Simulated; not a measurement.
# W2Zn2, a composed functional: a self-consistent calculation at fixed positions

Program: an electronic-structure code (development build), plane waves with its own PAW datasets. The cell is a known structure type with other elements put in, at an estimated volume. It was generated, and needn't be a real material.

## Input

Lengths are in Å, energies in eV and positions fractional. Keys for the starting density, mixing and convergence are left out.

```yaml
crystal:
  lattice:
    - [0.0, 3.27555275, 3.27555275]
    - [3.27555275, 0.0, 3.27555275]
    - [3.27555275, 3.27555275, 0.0]
  atoms:
    - { symbol: W, position: [0.0, 0.0, 0.0] }
    - { symbol: W, position: [0.25, 0.25, 0.25] }
    - { symbol: Zn, position: [0.5, 0.5, 0.5] }
    - { symbol: Zn, position: [0.75, 0.75, 0.75] }
kpoints:
  mp_grid: { grid: [5, 5, 5], shift: [0.0, 0.0, 0.0] }
magnetization:
  spin_polarized: false
scf:
  occupations: { method: fermi_dirac }
  lower_state_search: "off"
hamiltonian:
  pseudopotentials: { kind: paw }
  xc:
    exchange: { pbe: { weight: 1.0, kappa: 0.721, mu: 0.2574 } }
    correlation: { pbe: { weight: 1.0, beta: 0.0307 } }
basis:
  ecutwfc: 420
```

## Result

- Free energy: -27614.7860 eV per cell, -6903.6965 eV per atom (its zero depends on the PAW datasets)
- Energy extrapolated to zero smearing: -27614.7605 eV per cell
- Valence electrons: 52
- k-points at the start of the run: 10
- Spin: not polarised

Electrons near each atom are the smooth valence density's integral over a sphere (radii in Å: W 1.40, Zn 1.40). The spheres may overlap, only waves up to 11 Å⁻¹ are summed, and the values aren't ionic charges.

| Atom | Electrons |
|---|---|
| W 1 | 12.22 |
| W 2 | 12.22 |
| Zn 3 | 11.29 |
| Zn 4 | 11.29 |

Long-wave Fourier components of the smooth valence density, as its integral over the cell times exp(-iG·r), in electrons:

| h k l | d, Å | Re | Im |
|---|---|---|---|
| 0 0 1 | 3.782 | -0.27 | 0.27 |
| 0 1 0 | 3.782 | -0.27 | 0.27 |
| 1 0 0 | 3.782 | -0.27 | 0.27 |
| 1 1 1 | 3.782 | -0.27 | -0.27 |
| 0 1 -1 | 2.316 | 24.4 | 0.00 |
| 1 0 -1 | 2.316 | 24.4 | 0.00 |
| 1 1 2 | 2.316 | 24.4 | 0.00 |
| 1 2 1 | 2.316 | 24.4 | 0.00 |
| 1 -1 0 | 2.316 | 24.4 | 0.00 |
| 2 1 1 | 2.316 | 24.4 | 0.00 |
| 1 1 -1 | 1.975 | -2.56 | 2.56 |
| 1 2 0 | 1.975 | -2.56 | -2.56 |
| 1 2 2 | 1.975 | -2.56 | 2.56 |
| 2 1 0 | 1.975 | -2.56 | -2.56 |

This state isn't known to be the ground state.
